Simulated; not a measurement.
# Cu2Zn2Ca3P4, a composed functional: a self-consistent calculation at fixed positions

Program: an electronic-structure code (development build), plane waves with its own PAW datasets. The cell is a crystal's, with a point defect. It was generated, and needn't be a real material.

## Input

Lengths are in Å, energies in eV and positions fractional. Keys for the starting density, mixing and convergence are left out.

```yaml
crystal:
  lattice:
    - [4.117421, -0.043666, -0.073276]
    - [-2.096526, 3.487568, -0.039244]
    - [-0.265274, -0.317205, 14.337316]
  atoms:
    - { symbol: Cu, position: [0.358271, 0.67339, 0.139997] }
    - { symbol: Cu, position: [0.653479, 0.345374, 0.86166] }
    - { symbol: Zn, position: [0.989662, 0.981266, 0.99562] }
    - { symbol: Ca, position: [0.316532, 0.644224, 0.549242] }
    - { symbol: Zn, position: [0.69908, 0.370838, 0.447557] }
    - { symbol: P, position: [0.336752, 0.699245, 0.875606] }
    - { symbol: P, position: [0.659067, 0.363552, 0.13061] }
    - { symbol: Ca, position: [0.017546, 0.014709, 0.268123] }
    - { symbol: Ca, position: [0.01517, 0.021861, 0.727373] }
    - { symbol: P, position: [0.359657, 0.700505, 0.389043] }
    - { symbol: P, position: [0.65582, 0.317667, 0.60432] }
kpoints:
  mp_grid: { grid: [5, 5, 2], shift: [0.0, 0.0, 0.0] }
magnetization:
  spin_polarized: false
scf:
  occupations: { method: fermi_dirac }
  lower_state_search: "off"
hamiltonian:
  pseudopotentials: { kind: paw }
  xc: { exchange: b88, correlation: vwn5 }
basis:
  ecutwfc: 420
```

## Result

- Free energy: -28686.5288 eV per cell, -2607.8663 eV per atom (its zero depends on the PAW datasets)
- Energy extrapolated to zero smearing: -28686.5008 eV per cell
- Valence electrons: 112
- k-points at the start of the run: 26
- Spin: not polarised

Electrons near each atom are the smooth valence density's integral over a sphere (radii in Å: Cu 1.40, Zn 1.40, Ca 1.40, P 1.39). The spheres may overlap, only waves up to 11 Å⁻¹ are summed, and the values aren't ionic charges.

| Atom | Electrons |
|---|---|
| Cu 1 | 18.73 |
| Cu 2 | 18.70 |
| Zn 3 | 10.88 |
| Ca 4 | 9.22 |
| Zn 5 | 11.61 |
| P 6 | 4.59 |
| P 7 | 4.65 |
| Ca 8 | 8.48 |
| Ca 9 | 8.51 |
| P 10 | 4.84 |
| P 11 | 5.00 |

Long-wave Fourier components of the smooth valence density, as its integral over the cell times exp(-iG·r), in electrons:

| h k l | d, Å | Re | Im |
|---|---|---|---|
| 0 0 1 | 14.320 | 12.2 | -0.98 |
| 0 0 2 | 7.160 | 5.36 | 1.90 |
| 0 0 3 | 4.773 | -25.9 | -0.21 |
| 0 0 4 | 3.580 | -14.3 | 4.90 |
| 1 -1 0 | 3.573 | -2.43 | -3.49 |
| 1 0 0 | 3.502 | -8.15 | 2.86 |
| 1 -1 -1 | 3.474 | -9.65 | 0.53 |
| 0 1 0 | 3.463 | -8.81 | -0.42 |
| 1 -1 1 | 3.459 | 24.4 | 1.89 |
| 1 0 -1 | 3.446 | 15.3 | -2.96 |
| 0 1 -1 | 3.400 | -10.3 | 3.13 |
| 1 0 1 | 3.361 | -12.8 | -0.15 |
| 0 1 1 | 3.332 | 23.3 | 3.89 |
| 1 0 -2 | 3.216 | 20.6 | 3.43 |

This state isn't known to be the ground state.
